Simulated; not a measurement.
# Co2Na2Cl6, r2SCAN: a self-consistent calculation at fixed positions

Program: an electronic-structure code (development build), plane waves with its own PAW datasets. The cell is a known structure type with other elements put in, at an estimated volume. It was generated, and needn't be a real material.

## Input

Lengths are in Å, energies in eV and positions fractional. Keys for the starting density, mixing and convergence are left out.

```yaml
crystal:
  lattice:
    - [3.656131, 0.0, 0.0]
    - [1.828065, -6.066638, 0.0]
    - [0.0, 0.0, -8.923451]
  atoms:
    - { symbol: Co, position: [0.0, 0.0, 0.0] }
    - { symbol: Co, position: [0.0, 0.0, 0.5] }
    - { symbol: Na, position: [0.254, 0.492, 0.75] }
    - { symbol: Na, position: [0.746, 0.508, 0.25] }
    - { symbol: Cl, position: [0.9276, 0.1448, 0.75] }
    - { symbol: Cl, position: [0.0724, 0.8552, 0.25] }
    - { symbol: Cl, position: [0.6273, 0.7454, 0.9424] }
    - { symbol: Cl, position: [0.3727, 0.2546, 0.4424] }
    - { symbol: Cl, position: [0.3727, 0.2546, 0.0576] }
    - { symbol: Cl, position: [0.6273, 0.7454, 0.5576] }
kpoints:
  mp_grid: { grid: [5, 3, 2], shift: [0.5, 0.5, 0.5] }
magnetization:
  spin_polarized: false
scf:
  occupations: { method: methfessel_paxton, width: 0.068 }
  lower_state_search: "off"
hamiltonian:
  pseudopotentials: { kind: paw }
  xc: r2scan
basis:
  ecutwfc: 500
```

## Result

- Free energy: -19752.5297 eV per cell, -1975.2530 eV per atom (its zero depends on the PAW datasets)
- Energy extrapolated to zero smearing: -19752.5284 eV per cell
- Valence electrons: 94
- k-points at the start of the run: 8
- Spin: not polarised

Electrons near each atom are the smooth valence density's integral over a sphere (radii in Å: Co 1.39, Na 1.40, Cl 1.28). The spheres may overlap, only waves up to 11 Å⁻¹ are summed, and the values aren't ionic charges.

| Atom | Electrons |
|---|---|
| Co 1 | 16.28 |
| Co 2 | 16.28 |
| Na 3 | 8.21 |
| Na 4 | 8.21 |
| Cl 5 | 6.27 |
| Cl 6 | 6.27 |
| Cl 7 | 6.24 |
| Cl 8 | 6.24 |
| Cl 9 | 6.24 |
| Cl 10 | 6.24 |

Long-wave Fourier components of the smooth valence density, as its integral over the cell times exp(-iG·r), in electrons:

| h k l | d, Å | Re | Im |
|---|---|---|---|
| 0 1 0 | 6.067 | 21.6 | 0.00 |
| 0 1 1 | 5.017 | 1.76 | 0.00 |
| 0 1 -1 | 5.017 | -1.76 | 0.00 |
| 0 0 2 | 4.462 | 18.9 | 0.00 |
| 0 1 2 | 3.594 | 35.3 | 0.00 |
| 0 1 -2 | 3.594 | 35.3 | 0.00 |
| 1 0 0 | 3.501 | 22.1 | 0.00 |
| 1 1 0 | 3.501 | 22.1 | 0.00 |
| 1 0 1 | 3.259 | 6.27 | 0.00 |
| 1 0 -1 | 3.259 | -6.27 | 0.00 |
| 1 1 1 | 3.259 | -6.27 | 0.00 |
| 1 1 -1 | 3.259 | 6.27 | 0.00 |
| 0 2 0 | 3.033 | 22.4 | 0.00 |
| 0 2 1 | 2.872 | 5.24 | 0.00 |

This state isn't known to be the ground state.
